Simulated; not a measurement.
# Ge4Ni2Tb2, a composed functional: a self-consistent calculation at fixed positions

Program: an electronic-structure code (development build), plane waves with its own PAW datasets. The cell is strained, with displaced atoms. It was generated, and needn't be a real material.

## Input

Lengths are in Å, energies in eV and positions fractional. Keys for the starting density, mixing and convergence are left out.

```yaml
crystal:
  lattice:
    - [4.23048, 0.000363, 0.000194]
    - [2.114516, -8.4229, 0.003257]
    - [-0.000191, 0.001557, -4.14828]
  atoms:
    - { symbol: Ge, position: [0.453181, 0.112519, 0.735687] }
    - { symbol: Ge, position: [0.605625, 0.907909, 0.314396] }
    - { symbol: Ge, position: [0.725764, 0.544456, 0.829497] }
    - { symbol: Ge, position: [0.274346, 0.498406, 0.185593] }
    - { symbol: Ni, position: [0.392032, 0.336177, 0.743036] }
    - { symbol: Ni, position: [0.679182, 0.610321, 0.294308] }
    - { symbol: Tb, position: [0.069334, 0.805629, 0.73051] }
    - { symbol: Tb, position: [0.878359, 0.217292, 0.22611] }
kpoints:
  mp_grid: { grid: [5, 2, 4], shift: [0.0, 0.0, 0.0] }
magnetization:
  spin_polarized: false
scf:
  occupations: { method: fermi_dirac }
  lower_state_search: "off"
hamiltonian:
  pseudopotentials: { kind: paw }
  xc: { exchange: b88, correlation: lda }
basis:
  ecutwfc: 420
```

## Result

- Free energy: -49209.3031 eV per cell, -6151.1629 eV per atom (its zero depends on the PAW datasets)
- Energy extrapolated to zero smearing: -49208.9480 eV per cell
- Valence electrons: 130
- k-points at the start of the run: 22
- Spin: not polarised

Electrons near each atom are the smooth valence density's integral over a sphere (radii in Å: Ge 1.40, Ni 1.38, Tb 1.40). The spheres may overlap, only waves up to 11 Å⁻¹ are summed, and the values aren't ionic charges.

| Atom | Electrons |
|---|---|
| Ge 1 | 13.75 |
| Ge 2 | 13.14 |
| Ge 3 | 13.62 |
| Ge 4 | 13.36 |
| Ni 5 | 18.33 |
| Ni 6 | 18.38 |
| Tb 7 | 16.98 |
| Tb 8 | 16.94 |

Long-wave Fourier components of the smooth valence density, as its integral over the cell times exp(-iG·r), in electrons:

| h k l | d, Å | Re | Im |
|---|---|---|---|
| 0 1 0 | 8.423 | -17.4 | -2.32 |
| 0 2 0 | 4.212 | -1.31 | -4.62 |
| 0 0 1 | 4.148 | -0.20 | 1.00 |
| 1 0 0 | 4.103 | -18.7 | 11.8 |
| 1 1 0 | 4.103 | -5.57 | 7.86 |
| 0 1 -1 | 3.723 | -16.5 | -11.9 |
| 0 1 1 | 3.720 | -4.00 | -0.02 |
| 1 -1 0 | 3.379 | 16.0 | -11.1 |
| 1 2 0 | 3.379 | 3.81 | 6.31 |
| 0 2 -1 | 2.957 | 19.5 | 7.43 |
| 0 2 1 | 2.954 | -9.32 | -14.4 |
| 1 1 -1 | 2.917 | 32.3 | 1.85 |
| 1 0 1 | 2.917 | 28.4 | -7.42 |
| 1 0 -1 | 2.917 | -19.4 | 2.43 |

This state isn't known to be the ground state.
